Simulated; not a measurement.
# Ca2Co2O4, r2SCAN +U: a self-consistent calculation at fixed positions

Program: an electronic-structure code (development build), plane waves with its own PAW datasets. The cell is a known structure type with other elements put in, at an estimated volume. It was generated, and needn't be a real material.

## Input

Lengths are in Å, energies in eV and positions fractional. Keys for the starting density, mixing and convergence are left out.

```yaml
crystal:
  lattice:
    - [3.865961, 0.0, 3.332924]
    - [0.0, 3.865961, 0.0]
    - [3.865961, 0.0, -3.332924]
  atoms:
    - { symbol: Ca, position: [0.0, 0.5, 0.5] }
    - { symbol: Ca, position: [0.5, 0.5, 0.0] }
    - { symbol: Co, position: [0.0, 0.0, 0.0], spin: 3.0 }
    - { symbol: Co, position: [0.5, 0.0, 0.5], spin: -3.0 }
    - { symbol: O, position: [0.25, 0.0, 0.25] }
    - { symbol: O, position: [0.75, 0.0, 0.75] }
    - { symbol: O, position: [0.0, 0.5, 0.0] }
    - { symbol: O, position: [0.5, 0.5, 0.5] }
kpoints:
  mp_grid: { grid: [4, 5, 4], shift: [0.5, 0.5, 0.5] }
magnetization:
  spin_polarized: true
scf:
  occupations: { method: fermi_dirac }
hamiltonian:
  pseudopotentials: { kind: paw }
  xc: r2scan
  hubbard:
    projectors: all-electron-ortho-atomic
    sites:
      - { species: Co, l: d, u_eff: 2.65 }
      - { species: O, l: p, u_eff: 0.0 }
    v: [{ species: [Co, O], l: [d, p], v: 0.45, r_cut: 2.32 }]
basis:
  ecutwfc: 500
```

## Result

- Free energy: -16185.7215 eV per cell, -2023.2152 eV per atom (its zero depends on the PAW datasets)
- Energy extrapolated to zero smearing: -16185.7211 eV per cell
- Valence electrons: 78
- k-points at the start of the run: 40 (the crystal's symmetry wasn't imposed)
- Spin: collinear
- Total spin moment of the cell: about 0.0 μB

Electrons near each atom are the smooth valence density's integral over a sphere (radii in Å: Ca 1.40, Co 1.39, O 0.95). The spheres may overlap, only waves up to 11 Å⁻¹ are summed, and the values aren't ionic charges. The spin moments are the program's own, from other spheres that don't overlap.

| Atom | Electrons | Spin moment, μB |
|---|---|---|
| Ca 1 | 8.49 | 0.00 |
| Ca 2 | 8.49 | 0.00 |
| Co 3 | 16.97 | 2.44 |
| Co 4 | 16.97 | -2.44 |
| O 5 | 5.76 | 0.00 |
| O 6 | 5.76 | 0.00 |
| O 7 | 5.76 | 0.13 |
| O 8 | 5.76 | -0.13 |

Long-wave Fourier components of the smooth valence density, as the integral over the cell of the density times exp(-iG·r), in electrons:

| h k l | d, Å | Re | Im |
|---|---|---|---|
| 0 1 0 | 3.866 | 14.1 | 0.00 |
| 1 0 1 | 3.866 | 14.1 | 0.00 |
| 1 0 -1 | 3.333 | 33.3 | 0.00 |
| 0 1 1 | 3.069 | 0.03 | 0.00 |
| 0 1 -1 | 3.069 | -0.03 | 0.00 |
| 1 1 0 | 3.069 | 0.03 | 0.00 |
| 1 -1 0 | 3.069 | -0.03 | 0.00 |
| 1 1 1 | 2.734 | 17.0 | 0.00 |
| 1 -1 1 | 2.734 | 17.0 | 0.00 |
| 0 0 2 | 2.524 | 32.1 | 0.00 |
| 1 1 -1 | 2.524 | 32.2 | 0.00 |
| 1 -1 -1 | 2.524 | 32.2 | 0.00 |
| 2 0 0 | 2.524 | 32.1 | 0.00 |
| 0 1 2 | 2.114 | -0.79 | 0.00 |

This state isn't known to be the ground state.
